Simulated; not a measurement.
# PdRb2Br5, PBE: a self-consistent calculation at fixed positions

Program: an electronic-structure code (development build), plane waves with its own PAW datasets. The cell is a crystal's, with a point defect. It was generated, and needn't be a real material.

## Input

Lengths are in Å, energies in eV and positions fractional. Keys for the starting density, mixing and convergence are left out.

```yaml
crystal:
  lattice:
    - [-0.17189, 4.97002, 5.030324]
    - [4.92769, -0.06699, 4.925424]
    - [4.927403, 4.864832, -0.066702]
  atoms:
    - { symbol: Pd, position: [0.012759, 0.982821, 0.978553] }
    - { symbol: Rb, position: [0.250113, 0.244562, 0.237067] }
    - { symbol: Rb, position: [0.747255, 0.758373, 0.741698] }
    - { symbol: Br, position: [0.73149, 0.276896, 0.250947] }
    - { symbol: Br, position: [0.238861, 0.732854, 0.248321] }
    - { symbol: Br, position: [0.245538, 0.762884, 0.757353] }
    - { symbol: Br, position: [0.253854, 0.246532, 0.751455] }
    - { symbol: Br, position: [0.762514, 0.746597, 0.249582] }
kpoints:
  mp_grid: { grid: [3, 3, 3], shift: [0.5, 0.0, 0.5] }
magnetization:
  spin_polarized: false
scf:
  occupations: { method: fermi_dirac, width: 0.0672 }
  lower_state_search: "off"
hamiltonian:
  pseudopotentials: { kind: paw }
  xc: pbe
total_charge: -1
basis:
  ecutwfc: 420
```

## Result

- Free energy: -27425.4307 eV per cell, -3428.1788 eV per atom (its zero depends on the PAW datasets)
- Energy extrapolated to zero smearing: -27425.4092 eV per cell
- Valence electrons: 72
- k-points at the start of the run: 14
- Spin: not polarised

Electrons near each atom are the smooth valence density's integral over a sphere (radii in Å: Pd 1.40, Rb 1.40, Br 1.40). The spheres may overlap, only waves up to 11 Å⁻¹ are summed, and the values aren't ionic charges.

| Atom | Electrons |
|---|---|
| Pd 1 | 17.54 |
| Rb 2 | 7.48 |
| Rb 3 | 7.47 |
| Br 4 | 6.10 |
| Br 5 | 6.21 |
| Br 6 | 6.35 |
| Br 7 | 6.14 |
| Br 8 | 6.18 |

Long-wave Fourier components of the smooth valence density, as its integral over the cell times exp(-iG·r), in electrons:

| h k l | d, Å | Re | Im |
|---|---|---|---|
| 1 0 0 | 5.910 | 15.9 | -7.01 |
| 0 1 0 | 5.749 | 15.2 | 7.33 |
| 0 0 1 | 5.746 | 16.2 | -3.62 |
| 1 1 1 | 5.646 | 16.3 | -3.13 |
| 0 1 1 | 5.009 | 7.03 | 5.25 |
| 1 1 0 | 5.009 | 7.27 | 1.11 |
| 1 0 1 | 4.949 | 17.6 | -0.57 |
| 1 0 -1 | 3.604 | 11.5 | -3.57 |
| 1 -1 0 | 3.583 | 19.2 | -4.11 |
| 2 1 1 | 3.532 | 19.2 | 1.48 |
| 0 1 -1 | 3.509 | 19.0 | -2.43 |
| 1 2 1 | 3.483 | 11.2 | 6.64 |
| 1 1 2 | 3.461 | 18.3 | 4.86 |
| 1 -1 -1 | 3.077 | 12.3 | -6.71 |

This state isn't known to be the ground state.
